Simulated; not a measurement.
# PdO2Au2, r2SCAN with spin-orbit coupling: a self-consistent calculation at fixed positions

Program: an electronic-structure code (development build), plane waves with its own PAW datasets. The cell is a known structure type with other elements put in, then strained and with its atoms displaced. It was generated, and needn't be a real material.

## Input

Lengths are in Å, energies in eV and positions fractional. Keys for the starting density, mixing and convergence are left out.

```yaml
crystal:
  lattice:
    - [0.083204, 2.938917, -0.020975]
    - [2.46029, -1.397401, -0.014134]
    - [-0.71403, 1.503227, -7.829158]
  atoms:
    - { symbol: Pd, position: [0.01092, 0.980871, 0.993849], spin: 1, spin_axis: [-0.08921, 0.18781, -0.97815] }
    - { symbol: O, position: [0.443429, 0.655692, 0.858446] }
    - { symbol: O, position: [0.640984, 0.376509, 0.137304] }
    - { symbol: Au, position: [0.791077, 0.190495, 0.640579] }
    - { symbol: Au, position: [0.210712, 0.812123, 0.340661] }
kpoints:
  mp_grid: { grid: [7, 7, 3], shift: [0.0, 0.0, 0.5] }
magnetization:
  noncollinear: true
  spin_orbit: true
scf:
  occupations: { method: fermi_dirac, width: 0.0913 }
hamiltonian:
  pseudopotentials: { kind: paw_fr }
  xc: r2scan
basis:
  ecutwfc: 500
```

## Result

- Free energy: -34386.0386 eV per cell, -6877.2077 eV per atom (its zero depends on the PAW datasets)
- Energy extrapolated to zero smearing: -34386.0107 eV per cell
- Valence electrons: 68
- k-points at the start of the run: 147
- Spin: spinor wavefunctions, with every site's spin moment under 0.01 μB

Electrons near each atom are the smooth valence density's integral over a sphere (radii in Å: Pd 1.40, O 0.95, Au 1.40). The spheres may overlap, only waves up to 11 Å⁻¹ are summed, and the values aren't ionic charges.

| Atom | Electrons |
|---|---|
| Pd 1 | 18.20 |
| O 2 | 5.78 |
| O 3 | 5.77 |
| Au 4 | 17.90 |
| Au 5 | 17.93 |

Long-wave Fourier components of the smooth valence density, as its integral over the cell times exp(-iG·r), in electrons:

| h k l | d, Å | Re | Im |
|---|---|---|---|
| 0 0 1 | 7.825 | 3.34 | -0.47 |
| 0 0 2 | 3.913 | 3.25 | -0.01 |
| 0 0 3 | 2.608 | 22.4 | 4.32 |
| 1 0 0 | 2.574 | 8.98 | 0.94 |
| 1 0 1 | 2.547 | -9.01 | -1.15 |
| 0 1 0 | 2.490 | 12.1 | 1.60 |
| 1 -1 1 | 2.457 | 4.07 | -0.63 |
| 0 1 -1 | 2.434 | -7.41 | 1.84 |
| 1 -1 0 | 2.416 | -5.18 | -1.90 |
| 1 0 -1 | 2.355 | 13.8 | 0.21 |
| 0 1 1 | 2.315 | 11.1 | 2.52 |
| 1 0 2 | 2.293 | 28.5 | 0.54 |
| 1 -1 2 | 2.278 | 15.8 | 1.65 |
| 0 1 -2 | 2.188 | 26.7 | -1.98 |

This state isn't known to be the ground state.
